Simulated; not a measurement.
# BiBa2Sb2, PBE: a self-consistent calculation at fixed positions

Program: an electronic-structure code (development build), plane waves with its own PAW datasets. The cell matches entry 4311687 of the Crystallography Open Database, at 1.033 times its volume per atom.

## Input

Lengths are in Å, energies in eV and positions fractional. Keys for the starting density, mixing and convergence are left out.

```yaml
crystal:
  lattice:
    - [-2.427497, 3.885835, 5.004002]
    - [4.854994, 0.0, 0.0]
    - [2.427497, 3.885835, -5.004002]
  atoms:
    - { symbol: Bi, position: [0.0, 0.0, 0.0] }
    - { symbol: Ba, position: [0.72021, 0.22021, 0.27979] }
    - { symbol: Ba, position: [0.27979, 0.77979, 0.72021] }
    - { symbol: Sb, position: [0.7016, 0.5, 0.7016] }
    - { symbol: Sb, position: [0.2984, 0.5, 0.2984] }
kpoints:
  mp_grid: { grid: [3, 4, 3], shift: [0.5, 0.5, 0.5] }
magnetization:
  spin_polarized: false
scf:
  occupations: { method: fermi_dirac }
  lower_state_search: "off"
hamiltonian:
  pseudopotentials: { kind: paw }
  xc: pbe
basis:
  ecutwfc: 420
```

## Result

- Free energy: -37268.9640 eV per cell, -7453.7928 eV per atom (its zero depends on the PAW datasets)
- Energy extrapolated to zero smearing: -37268.9296 eV per cell
- Valence electrons: 65
- k-points at the start of the run: 12
- Spin: not polarised

Electrons near each atom are the smooth valence density's integral over a sphere (radii in Å: Bi 1.40, Ba 1.40, Sb 1.40). The spheres may overlap, only waves up to 11 Å⁻¹ are summed, and the values aren't ionic charges.

| Atom | Electrons |
|---|---|
| Bi 1 | 12.78 |
| Ba 2 | 7.36 |
| Ba 3 | 7.36 |
| Sb 4 | 13.09 |
| Sb 5 | 13.09 |

Long-wave Fourier components of the smooth valence density, as its integral over the cell times exp(-iG·r), in electrons:

| h k l | d, Å | Re | Im |
|---|---|---|---|
| 0 0 1 | 6.138 | 2.10 | 0.00 |
| 1 0 0 | 6.138 | 2.10 | 0.00 |
| 1 0 -1 | 5.004 | 23.9 | 0.00 |
| 0 1 0 | 4.368 | -9.98 | 0.00 |
| 1 -1 -1 | 4.368 | -9.98 | 0.00 |
| 0 1 1 | 4.118 | 6.43 | 0.00 |
| 1 -1 0 | 4.118 | 6.43 | 0.00 |
| 1 0 1 | 3.886 | 2.37 | 0.00 |
| 0 1 -1 | 3.179 | 20.9 | 0.00 |
| 1 1 0 | 3.179 | 20.9 | 0.00 |
| 1 -1 -2 | 3.179 | 20.9 | 0.00 |
| 2 -1 -1 | 3.179 | 20.9 | 0.00 |
| 0 0 2 | 3.069 | -13.5 | 0.00 |
| 2 0 0 | 3.069 | -13.5 | 0.00 |

This state isn't known to be the ground state.
